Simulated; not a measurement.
# ZrNdS2, BLYP with spin-orbit coupling: a self-consistent calculation at fixed positions

Program: an electronic-structure code (development build), plane waves with its own PAW datasets. The cell is a known structure type with other elements put in, at an estimated volume. It was generated, and needn't be a real material.

## Input

Lengths are in Å, energies in eV and positions fractional. Keys for the starting density, mixing and convergence are left out.

```yaml
crystal:
  lattice:
    - [3.663451, 0.0, 0.0]
    - [-1.831725, 3.172645, 0.0]
    - [0.0, -2.115093, 6.960105]
  atoms:
    - { symbol: Zr, position: [0.0, 0.0, 0.0] }
    - { symbol: Nd, position: [0.5, 0.0, 0.5], spin: 3, spin_axis: [1.0, 0.0, 0.0] }
    - { symbol: S, position: [0.23113, 0.46226, 0.69339] }
    - { symbol: S, position: [0.76887, 0.53774, 0.30661] }
kpoints:
  mp_grid: { grid: [6, 6, 3], shift: [0.0, 0.5, 0.0] }
magnetization:
  noncollinear: true
  spin_orbit: true
scf:
  occupations: { method: fermi_dirac }
hamiltonian:
  pseudopotentials: { kind: paw_fr }
  xc: blyp
basis:
  ecutwfc: 420
```

## Result

- Free energy: -13372.5423 eV per cell, -3343.1356 eV per atom (its zero depends on the PAW datasets)
- Energy extrapolated to zero smearing: -13372.4629 eV per cell
- Valence electrons: 38
- k-points at the start of the run: 33
- Spin: spinor wavefunctions
- Total spin moment of the cell: about (3.1, 0.0, 0.0) μB

Electrons near each atom are the smooth valence density's integral over a sphere (radii in Å: Zr 1.40, Nd 1.40, S 1.32). The spheres may overlap, only waves up to 11 Å⁻¹ are summed, and the values aren't ionic charges. The spin moments are the program's own, under a smooth weight round each atom that overlaps its neighbours', so an atom can show some of a neighbour's spin and they needn't add up to the total.

| Atom | Electrons | Spin moment (x, y, z), μB |
|---|---|---|
| Zr 1 | 9.79 | -0.01, 0.00, 0.00 |
| Nd 2 | 12.13 | 2.81, 0.00, 0.00 |
| S 3 | 5.68 | 0.03, 0.00, 0.00 |
| S 4 | 5.68 | 0.03, 0.00, 0.00 |

Long-wave Fourier components of the smooth valence density, as its integral over the cell times exp(-iG·r), in electrons:

| h k l | d, Å | Re | Im |
|---|---|---|---|
| 0 0 1 | 6.960 | -5.27 | 0.00 |
| 0 0 2 | 3.480 | 9.84 | 0.00 |
| 0 1 -1 | 3.137 | -0.22 | 0.00 |
| 1 0 0 | 3.137 | -0.22 | 0.00 |
| 1 -1 0 | 3.137 | -0.22 | 0.00 |
| 0 1 0 | 3.036 | 7.31 | 0.00 |
| 1 0 -1 | 3.036 | 7.31 | 0.00 |
| 1 -1 1 | 3.036 | 7.31 | 0.00 |
| 0 1 -2 | 2.711 | 14.9 | 0.00 |
| 1 0 1 | 2.711 | 14.9 | 0.00 |
| 1 -1 -1 | 2.711 | 14.9 | 0.00 |
| 0 1 1 | 2.526 | 1.73 | 0.00 |
| 1 0 -2 | 2.526 | 1.73 | 0.00 |
| 1 -1 2 | 2.526 | 1.73 | 0.00 |

A later search on this cell and these settings reached a state 2.6 meV per atom lower, so the state above isn't the ground state. An open f shell has many self-consistent states, and a run often ends in a higher one.
